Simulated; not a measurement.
# P2Ir2Y, PBE +U: a self-consistent calculation at fixed positions

Program: an electronic-structure code (development build), plane waves with its own PAW datasets. The cell is a known structure type with other elements put in, then strained and with its atoms displaced. It was generated, and needn't be a real material.

## Input

Lengths are in Å, energies in eV and positions fractional. Keys for the starting density, mixing and convergence are left out.

```yaml
crystal:
  lattice:
    - [-0.028542, 4.059388, 0.014358]
    - [4.015729, -0.028542, 0.027248]
    - [1.960647, 1.998062, -4.831477]
  atoms:
    - { symbol: P, position: [0.37262, 0.368554, 0.231676] }
    - { symbol: P, position: [0.621318, 0.63072, 0.780188] }
    - { symbol: Ir, position: [0.826451, 0.25648, 0.437946], spin: 1, spin_axis: [0.94391, -0.32285, 0.06931] }
    - { symbol: Ir, position: [0.28279, 0.727586, 0.490311], spin: 1, spin_axis: [0.19127, 0.96192, -0.19528] }
    - { symbol: "Y", position: [0.966776, 0.947969, 0.017384] }
kpoints:
  mp_grid: { grid: [5, 5, 4], shift: [0.0, 0.0, 0.5] }
magnetization:
  noncollinear: true
  spin_orbit: false
scf:
  occupations: { method: fermi_dirac }
hamiltonian:
  pseudopotentials: { kind: paw }
  xc: pbe
  hubbard:
    projectors: all-electron-ortho-atomic
    sites: [{ species: Ir, l: d, u_eff: 0.82 }]
basis:
  ecutwfc: 420
```

## Result

- Free energy: -29232.7901 eV per cell, -5846.5580 eV per atom (its zero depends on the PAW datasets)
- Energy extrapolated to zero smearing: -29232.7486 eV per cell
- Valence electrons: 55
- k-points at the start of the run: 100
- Spin: spinor wavefunctions, with every site's spin moment under 0.01 μB

Electrons near each atom are the smooth valence density's integral over a sphere (radii in Å: P 1.39, Ir 1.40, Y 1.40). The spheres may overlap, only waves up to 11 Å⁻¹ are summed, and the values aren't ionic charges.

| Atom | Electrons |
|---|---|
| P 1 | 5.87 |
| P 2 | 5.03 |
| Ir 3 | 16.49 |
| Ir 4 | 16.31 |
| Y 5 | 9.02 |

Eigenvalues of the Hubbard occupation matrices (spin and orbital together):

- Ir 3 5d: 0.74 0.74 0.80 0.80 0.82 0.82 0.86 0.86 0.86 0.86
- Ir 4 5d: 0.75 0.75 0.81 0.81 0.82 0.82 0.84 0.84 0.86 0.86

Long-wave Fourier components of the smooth valence density, as its integral over the cell times exp(-iG·r), in electrons:

| h k l | d, Å | Re | Im |
|---|---|---|---|
| 0 0 1 | 4.852 | -17.4 | -7.00 |
| 1 0 0 | 3.754 | 5.93 | 0.24 |
| 1 0 1 | 3.735 | 3.05 | 0.64 |
| 0 1 0 | 3.728 | 0.54 | 2.05 |
| 0 1 1 | 3.692 | 0.47 | 1.08 |
| 1 -1 0 | 2.875 | -9.54 | 6.92 |
| 1 1 1 | 2.834 | -11.4 | 3.31 |
| 1 0 -1 | 2.539 | 1.10 | 4.15 |
| 0 1 -1 | 2.536 | 9.30 | 1.14 |
| 1 0 2 | 2.521 | 2.01 | -0.48 |
| 0 1 2 | 2.502 | 8.30 | 2.23 |
| 1 -1 1 | 2.478 | 19.9 | -3.60 |
| 1 -1 -1 | 2.468 | 17.1 | -9.11 |
| 1 1 0 | 2.463 | 18.2 | -2.49 |

This state isn't known to be the ground state.
